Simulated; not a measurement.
# Cu2F3I, PBEsol: a self-consistent calculation at fixed positions

Program: an electronic-structure code (development build), plane waves with its own PAW datasets. The cell is a crystal's, with a point defect. It was generated, and needn't be a real material.

## Input

Lengths are in Å, energies in eV and positions fractional. Keys for the starting density, mixing and convergence are left out.

```yaml
crystal:
  lattice:
    - [5.366246, -0.02827, 0.039114]
    - [-0.027962, 5.170347, -0.00934]
    - [-0.422735, -0.004409, 3.721602]
  atoms:
    - { symbol: Cu, position: [0.007311, 0.993494, 0.975738] }
    - { symbol: Cu, position: [0.508347, 0.50003, 0.52998] }
    - { symbol: F, position: [0.28723, 0.283342, 0.062351] }
    - { symbol: F, position: [0.192475, 0.796254, 0.473613] }
    - { symbol: I, position: [0.713355, 0.691758, 0.941302] }
    - { symbol: F, position: [0.811759, 0.195152, 0.559287] }
kpoints:
  mp_grid: { grid: [4, 4, 5], shift: [0.5, 0.0, 0.5] }
magnetization:
  spin_polarized: false
scf:
  occupations: { method: fermi_dirac }
  lower_state_search: "off"
hamiltonian:
  pseudopotentials: { kind: paw }
  xc: pbesol
basis:
  ecutwfc: 420
```

## Result

- Free energy: -23006.2407 eV per cell, -3834.3734 eV per atom (its zero depends on the PAW datasets)
- Energy extrapolated to zero smearing: -23006.1648 eV per cell
- Valence electrons: 76
- k-points at the start of the run: 40
- Spin: not polarised

Electrons near each atom are the smooth valence density's integral over a sphere (radii in Å: Cu 1.40, F 0.96, I 1.40). The spheres may overlap, only waves up to 11 Å⁻¹ are summed, and the values aren't ionic charges.

| Atom | Electrons |
|---|---|
| Cu 1 | 18.47 |
| Cu 2 | 18.69 |
| F 3 | 6.61 |
| F 4 | 6.57 |
| I 5 | 15.52 |
| F 6 | 6.60 |

Long-wave Fourier components of the smooth valence density, as its integral over the cell times exp(-iG·r), in electrons:

| h k l | d, Å | Re | Im |
|---|---|---|---|
| 1 0 0 | 5.336 | 0.08 | 7.32 |
| 0 1 0 | 5.170 | -2.27 | 7.40 |
| 1 -1 0 | 3.734 | 39.6 | -3.53 |
| 0 0 1 | 3.725 | 5.13 | 8.52 |
| 1 1 0 | 3.693 | 28.0 | -4.78 |
| 1 0 -1 | 3.218 | 30.5 | 4.00 |
| 0 1 -1 | 3.027 | 23.7 | 5.12 |
| 0 1 1 | 3.017 | 18.0 | 3.01 |
| 1 0 1 | 2.913 | 12.9 | 2.57 |
| 1 -1 -1 | 2.736 | 22.1 | -7.27 |
| 1 1 -1 | 2.728 | -24.3 | -6.84 |
| 2 0 0 | 2.668 | 7.21 | -4.27 |
| 0 2 0 | 2.585 | 7.87 | -3.23 |
| 1 -1 1 | 2.547 | 18.9 | 3.35 |

This state isn't known to be the ground state.
